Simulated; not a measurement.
# O3TiLa, r2SCAN: a self-consistent calculation at fixed positions

Program: an electronic-structure code (development build), plane waves with its own PAW datasets. The cell matches entry 4124868 of the Crystallography Open Database, at 1.029 times its volume per atom.

## Input

Lengths are in Å, energies in eV and positions fractional. Keys for the starting density, mixing and convergence are left out.

```yaml
crystal:
  lattice:
    - [3.95707393, 0.0, 0.0]
    - [0.0, 3.95707393, 0.0]
    - [0.0, 0.0, 3.95707393]
  atoms:
    - { symbol: O, position: [0.5, 0.5, 0.0] }
    - { symbol: O, position: [0.0, 0.5, 0.5] }
    - { symbol: O, position: [0.5, 0.0, 0.5] }
    - { symbol: Ti, position: [0.5, 0.5, 0.5] }
    - { symbol: La, position: [0.0, 0.0, 0.0] }
kpoints:
  mp_grid: { grid: [5, 5, 5], shift: [0.5, 0.5, 0.5] }
magnetization:
  spin_polarized: false
scf:
  occupations: { method: fermi_dirac }
hamiltonian:
  pseudopotentials: { kind: paw }
  xc: r2scan
basis:
  ecutwfc: 500
```

## Result

- Free energy: -10484.4597 eV per cell, -2096.8919 eV per atom (its zero depends on the PAW datasets)
- Energy extrapolated to zero smearing: -10484.4397 eV per cell
- Valence electrons: 41
- k-points at the start of the run: 10
- Spin: not polarised

Electrons near each atom are the smooth valence density's integral over a sphere (radii in Å: O 0.95, Ti 1.40, La 1.40). The spheres may overlap, only waves up to 11 Å⁻¹ are summed, and the values aren't ionic charges.

| Atom | Electrons |
|---|---|
| O 1 | 5.77 |
| O 2 | 5.77 |
| O 3 | 5.77 |
| Ti 4 | 12.01 |
| La 5 | 8.09 |

Long-wave Fourier components of the smooth valence density, as its integral over the cell times exp(-iG·r), in electrons:

| h k l | d, Å | Re | Im |
|---|---|---|---|
| 0 0 1 | 3.957 | -8.06 | 0.00 |
| 0 1 0 | 3.957 | -8.06 | 0.00 |
| 1 0 0 | 3.957 | -8.06 | 0.00 |
| 0 1 1 | 2.798 | 6.04 | 0.00 |
| 0 1 -1 | 2.798 | 6.04 | 0.00 |
| 1 0 1 | 2.798 | 6.04 | 0.00 |
| 1 0 -1 | 2.798 | 6.04 | 0.00 |
| 1 1 0 | 2.798 | 6.04 | 0.00 |
| 1 -1 0 | 2.798 | 6.04 | 0.00 |
| 1 1 1 | 2.285 | 7.43 | 0.00 |
| 1 1 -1 | 2.285 | 7.43 | 0.00 |
| 1 -1 1 | 2.285 | 7.43 | 0.00 |
| 1 -1 -1 | 2.285 | 7.43 | 0.00 |
| 0 0 2 | 1.978 | 15.1 | 0.00 |

This state isn't known to be the ground state.
